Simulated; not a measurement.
# Fe2C2O6, a composed functional: a self-consistent calculation at fixed positions

Program: an electronic-structure code (development build), plane waves with its own PAW datasets. The cell matches entry 9014204 of the Crystallography Open Database, at 1.008 times its volume per atom.

## Input

Lengths are in Å, energies in eV and positions fractional. Keys for the starting density, mixing and convergence are left out.

```yaml
crystal:
  lattice:
    - [2.18448777, 1.26121838, 4.21726442]
    - [-2.18448777, 1.26121838, 4.21726442]
    - [0.0, -2.52242673, 4.21726442]
  atoms:
    - { symbol: Fe, position: [0.0, 0.0, 0.0] }
    - { symbol: Fe, position: [0.5, 0.5, 0.5] }
    - { symbol: C, position: [0.25, 0.25, 0.25] }
    - { symbol: C, position: [0.75, 0.75, 0.75] }
    - { symbol: O, position: [0.5401, 0.9599, 0.25] }
    - { symbol: O, position: [0.25, 0.5401, 0.9599] }
    - { symbol: O, position: [0.9599, 0.25, 0.5401] }
    - { symbol: O, position: [0.4599, 0.0401, 0.75] }
    - { symbol: O, position: [0.75, 0.4599, 0.0401] }
    - { symbol: O, position: [0.0401, 0.75, 0.4599] }
kpoints:
  mp_grid: { grid: [5, 5, 5], shift: [0.5, 0.5, 0.5] }
magnetization:
  spin_polarized: false
scf:
  occupations: { method: gaussian, width: 0.0826 }
  lower_state_search: "off"
hamiltonian:
  pseudopotentials: { kind: paw }
  xc: { exchange: slater, correlation: lyp }
basis:
  ecutwfc: 420
```

## Result

- Free energy: -12547.5561 eV per cell, -1254.7556 eV per atom (its zero depends on the PAW datasets)
- Energy extrapolated to zero smearing: -12547.5561 eV per cell
- Valence electrons: 76
- k-points at the start of the run: 19
- Spin: not polarised

Electrons near each atom are the smooth valence density's integral over a sphere (radii in Å: Fe 1.40, C 1.06, O 0.95). The spheres may overlap, only waves up to 11 Å⁻¹ are summed, and the values aren't ionic charges.

| Atom | Electrons |
|---|---|
| Fe 1 | 17.47 |
| Fe 2 | 17.47 |
| C 3 | 6.24 |
| C 4 | 6.24 |
| O 5 | 6.07 |
| O 6 | 6.07 |
| O 7 | 6.07 |
| O 8 | 6.07 |
| O 9 | 6.07 |
| O 10 | 6.07 |

Long-wave Fourier components of the smooth valence density, as its integral over the cell times exp(-iG·r), in electrons:

| h k l | d, Å | Re | Im |
|---|---|---|---|
| 1 0 1 | 3.247 | 14.8 | 0.00 |
| 0 1 1 | 3.247 | 14.8 | 0.00 |
| 1 1 0 | 3.247 | 14.8 | 0.00 |
| 1 1 2 | 2.427 | 26.7 | 0.00 |
| 2 1 1 | 2.427 | 26.7 | 0.00 |
| 1 2 1 | 2.427 | 26.7 | 0.00 |
| 1 0 -1 | 2.184 | 11.7 | 0.00 |
| 0 1 -1 | 2.184 | 11.7 | 0.00 |
| 1 -1 0 | 2.184 | 11.7 | 0.00 |
| 2 2 2 | 2.109 | -3.99 | 0.00 |
| 1 0 2 | 1.940 | 13.9 | 0.00 |
| 2 1 0 | 1.940 | 13.9 | 0.00 |
| 0 1 2 | 1.940 | -13.9 | 0.00 |
| 2 0 1 | 1.940 | -13.9 | 0.00 |

This state isn't known to be the ground state.
